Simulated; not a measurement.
# Yb4Mg2S8, r2SCAN: a self-consistent calculation at fixed positions

Program: an electronic-structure code (development build), plane waves with its own PAW datasets. The cell is strained, with displaced atoms. It was generated, and needn't be a real material.

## Input

Lengths are in Å, energies in eV and positions fractional. Keys for the starting density, mixing and convergence are left out.

```yaml
crystal:
  lattice:
    - [0.033344, 5.579205, 5.586551]
    - [5.710581, -0.024396, 5.644291]
    - [5.717601, 5.643965, -0.031416]
  atoms:
    - { symbol: Yb, position: [0.621625, 0.622288, 0.628113] }
    - { symbol: Yb, position: [0.129339, 0.61746, 0.629655] }
    - { symbol: Yb, position: [0.629463, 0.625059, 0.134811] }
    - { symbol: Yb, position: [0.621687, 0.125932, 0.613651] }
    - { symbol: Mg, position: [0.995495, 0.003836, 0.998399] }
    - { symbol: Mg, position: [0.242327, 0.241861, 0.254062] }
    - { symbol: S, position: [0.377529, 0.376067, 0.377615] }
    - { symbol: S, position: [0.381084, 0.869528, 0.874597] }
    - { symbol: S, position: [0.374096, 0.378085, 0.87361] }
    - { symbol: S, position: [0.877921, 0.376566, 0.873135] }
    - { symbol: S, position: [0.876551, 0.37377, 0.374411] }
    - { symbol: S, position: [0.863583, 0.868147, 0.880602] }
    - { symbol: S, position: [0.384626, 0.867, 0.379406] }
    - { symbol: S, position: [0.867162, 0.875307, 0.383612] }
kpoints:
  mp_grid: { grid: [3, 3, 3], shift: [0.0, 0.5, 0.0] }
magnetization:
  spin_polarized: false
scf:
  occupations: { method: fermi_dirac }
  lower_state_search: standard
hamiltonian:
  pseudopotentials: { kind: paw }
  xc: r2scan
basis:
  ecutwfc: 500
```

## Result

- Free energy: -66348.2174 eV per cell, -4739.1584 eV per atom (its zero depends on the PAW datasets)
- Energy extrapolated to zero smearing: -66347.8377 eV per cell
- Valence electrons: 164
- k-points at the start of the run: 14
- Spin: not polarised

Electrons near each atom are the smooth valence density's integral over a sphere (radii in Å: Yb 1.40, Mg 1.40, S 1.32). The spheres may overlap, only waves up to 11 Å⁻¹ are summed, and the values aren't ionic charges.

| Atom | Electrons |
|---|---|
| Yb 1 | 21.88 |
| Yb 2 | 21.87 |
| Yb 3 | 21.89 |
| Yb 4 | 21.88 |
| Mg 5 | 8.92 |
| Mg 6 | 8.97 |
| S 7 | 5.35 |
| S 8 | 5.34 |
| S 9 | 5.34 |
| S 10 | 5.34 |
| S 11 | 5.38 |
| S 12 | 5.35 |
| S 13 | 5.37 |
| S 14 | 5.34 |

Long-wave Fourier components of the smooth valence density, as its integral over the cell times exp(-iG·r), in electrons:

| h k l | d, Å | Re | Im |
|---|---|---|---|
| 0 0 1 | 6.565 | -23.4 | 20.7 |
| 0 1 0 | 6.554 | -22.8 | 20.9 |
| 1 1 1 | 6.515 | -22.9 | -21.3 |
| 1 0 0 | 6.464 | -22.5 | 21.9 |
| 0 1 1 | 5.697 | -0.12 | -0.40 |
| 1 1 0 | 5.631 | -1.33 | -0.84 |
| 1 0 1 | 5.623 | 5.31 | 0.07 |
| 1 1 2 | 4.017 | 15.6 | 5.71 |
| 1 2 1 | 4.014 | 15.5 | -2.49 |
| 0 1 -1 | 4.011 | 15.6 | 2.93 |
| 1 0 -1 | 3.995 | 15.5 | -0.13 |
| 1 -1 0 | 3.988 | 15.6 | 2.07 |
| 2 1 1 | 3.948 | 15.3 | 0.49 |
| 0 1 2 | 3.435 | 36.2 | 28.8 |

This state isn't known to be the ground state.
